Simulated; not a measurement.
# SbCo, r2SCAN: a self-consistent calculation at fixed positions

Program: an electronic-structure code (development build), plane waves with its own PAW datasets. The cell is a known structure type with other elements put in, at an estimated volume. It was generated, and needn't be a real material.

## Input

Lengths are in Å, energies in eV and positions fractional. Keys for the starting density, mixing and convergence are left out.

```yaml
crystal:
  lattice:
    - [0.0, 3.770455, 0.0]
    - [3.770455, 0.0, 0.0]
    - [1.885228, 1.885228, -2.959528]
  atoms:
    - { symbol: Sb, position: [0.414, 0.414, 0.172] }
    - { symbol: Co, position: [0.0, 0.0, 0.0] }
kpoints:
  mp_grid: { grid: [6, 6, 6], shift: [0.0, 0.0, 0.5] }
magnetization:
  spin_polarized: false
scf:
  occupations: { method: fermi_dirac }
  lower_state_search: "off"
hamiltonian:
  pseudopotentials: { kind: paw }
  xc: r2scan
basis:
  ecutwfc: 500
```

## Result

- Free energy: -11629.5339 eV per cell, -5814.7670 eV per atom (its zero depends on the PAW datasets)
- Energy extrapolated to zero smearing: -11629.5034 eV per cell
- Valence electrons: 32
- k-points at the start of the run: 28
- Spin: not polarised

Electrons near each atom are the smooth valence density's integral over a sphere (radii in Å: Sb 1.40, Co 1.39). The spheres may overlap, only waves up to 11 Å⁻¹ are summed, and the values aren't ionic charges.

| Atom | Electrons |
|---|---|
| Sb 1 | 13.13 |
| Co 2 | 16.50 |

Long-wave Fourier components of the smooth valence density, as the integral over the cell of the density times exp(-iG·r), in electrons:

| h k l | d, Å | Re | Im |
|---|---|---|---|
| 0 1 1 | 3.180 | 5.04 | 4.84 |
| 1 0 1 | 3.180 | 5.04 | 4.84 |
| 0 1 0 | 3.180 | 5.04 | -4.84 |
| 1 0 0 | 3.180 | 5.04 | -4.84 |
| 0 0 1 | 2.959 | 16.7 | -7.63 |
| 1 -1 0 | 2.666 | 19.7 | 0.00 |
| 1 1 1 | 2.666 | 19.7 | 0.00 |
| 1 -1 1 | 1.981 | 12.2 | -5.07 |
| 1 -1 -1 | 1.981 | 12.2 | 5.07 |
| 1 1 0 | 1.981 | 12.2 | 5.07 |
| 1 1 2 | 1.981 | 12.2 | -5.07 |
| 0 2 1 | 1.885 | 14.6 | 0.00 |
| 2 0 1 | 1.885 | 14.6 | 0.00 |
| 0 1 2 | 1.748 | 8.70 | 4.89 |

This state isn't known to be the ground state. Spin polarisation was switched off, and a magnetic state may lie much lower.
